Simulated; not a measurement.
# RhZnZr2F11, RPBE: a self-consistent calculation at fixed positions

Program: an electronic-structure code (development build), plane waves with its own PAW datasets. The cell is a known structure type with other elements put in, at an estimated volume. It was generated, and needn't be a real material.

## Input

Lengths are in Å, energies in eV and positions fractional. Keys for the starting density, mixing and convergence are left out.

```yaml
crystal:
  lattice:
    - [4.472762, 3.318021, 0.0]
    - [4.472762, -3.318021, 0.0]
    - [3.376452, 0.0, -6.867902]
  atoms:
    - { symbol: Rh, position: [0.0, 0.0, 0.0] }
    - { symbol: Zn, position: [0.0, 0.0, 0.5] }
    - { symbol: Zr, position: [0.50534, 0.50534, 0.76385] }
    - { symbol: Zr, position: [0.49466, 0.49466, 0.23615] }
    - { symbol: F, position: [0.5, 0.5, 0.5] }
    - { symbol: F, position: [0.3293, 0.6707, 0.0] }
    - { symbol: F, position: [0.6707, 0.3293, 0.0] }
    - { symbol: F, position: [0.2472, 0.2472, 0.3502] }
    - { symbol: F, position: [0.7528, 0.7528, 0.6498] }
    - { symbol: F, position: [0.267, 0.267, 0.8911] }
    - { symbol: F, position: [0.733, 0.733, 0.1089] }
    - { symbol: F, position: [0.222, 0.8098, 0.6862] }
    - { symbol: F, position: [0.1902, 0.778, 0.3138] }
    - { symbol: F, position: [0.778, 0.1902, 0.3138] }
    - { symbol: F, position: [0.8098, 0.222, 0.6862] }
kpoints:
  mp_grid: { grid: [4, 4, 3], shift: [0.5, 0.5, 0.0] }
magnetization:
  spin_polarized: false
scf:
  occupations: { method: fermi_dirac, width: 0.0334 }
  lower_state_search: "off"
hamiltonian:
  pseudopotentials: { kind: paw }
  xc: rpbe
basis:
  ecutwfc: 420
```

## Result

- Free energy: -27042.5784 eV per cell, -1802.8386 eV per atom (its zero depends on the PAW datasets)
- Energy extrapolated to zero smearing: -27042.5583 eV per cell
- Valence electrons: 130
- k-points at the start of the run: 16
- Spin: not polarised

Electrons near each atom are the smooth valence density's integral over a sphere (radii in Å: Rh 1.40, Zn 1.40, Zr 1.40, F 0.96). The spheres may overlap, only waves up to 11 Å⁻¹ are summed, and the values aren't ionic charges.

| Atom | Electrons |
|---|---|
| Rh 1 | 15.97 |
| Zn 2 | 11.61 |
| Zr 3 | 10.64 |
| Zr 4 | 10.64 |
| F 5 | 6.82 |
| F 6 | 6.80 |
| F 7 | 6.80 |
| F 8 | 6.78 |
| F 9 | 6.78 |
| F 10 | 6.78 |
| F 11 | 6.78 |
| F 12 | 6.77 |
| F 13 | 6.77 |
| F 14 | 6.77 |
| F 15 | 6.77 |

Long-wave Fourier components of the smooth valence density, as its integral over the cell times exp(-iG·r), in electrons:

| h k l | d, Å | Re | Im |
|---|---|---|---|
| 0 0 1 | 6.868 | 4.86 | 0.00 |
| 0 1 0 | 5.115 | 0.25 | 0.00 |
| 1 0 0 | 5.115 | 0.25 | 0.00 |
| 0 1 1 | 4.799 | -3.36 | 0.00 |
| 1 0 1 | 4.799 | -3.36 | 0.00 |
| 1 1 1 | 4.417 | 3.30 | 0.00 |
| 1 1 0 | 4.014 | 55.7 | 0.00 |
| 0 1 -1 | 3.641 | 0.68 | 0.00 |
| 1 0 -1 | 3.641 | 0.68 | 0.00 |
| 1 1 2 | 3.474 | 5.14 | 0.00 |
| 0 0 2 | 3.434 | 7.42 | 0.00 |
| 1 -1 0 | 3.318 | 36.1 | 0.00 |
| 0 1 2 | 3.315 | 38.6 | 0.00 |
| 1 0 2 | 3.315 | 38.6 | 0.00 |

This state isn't known to be the ground state.
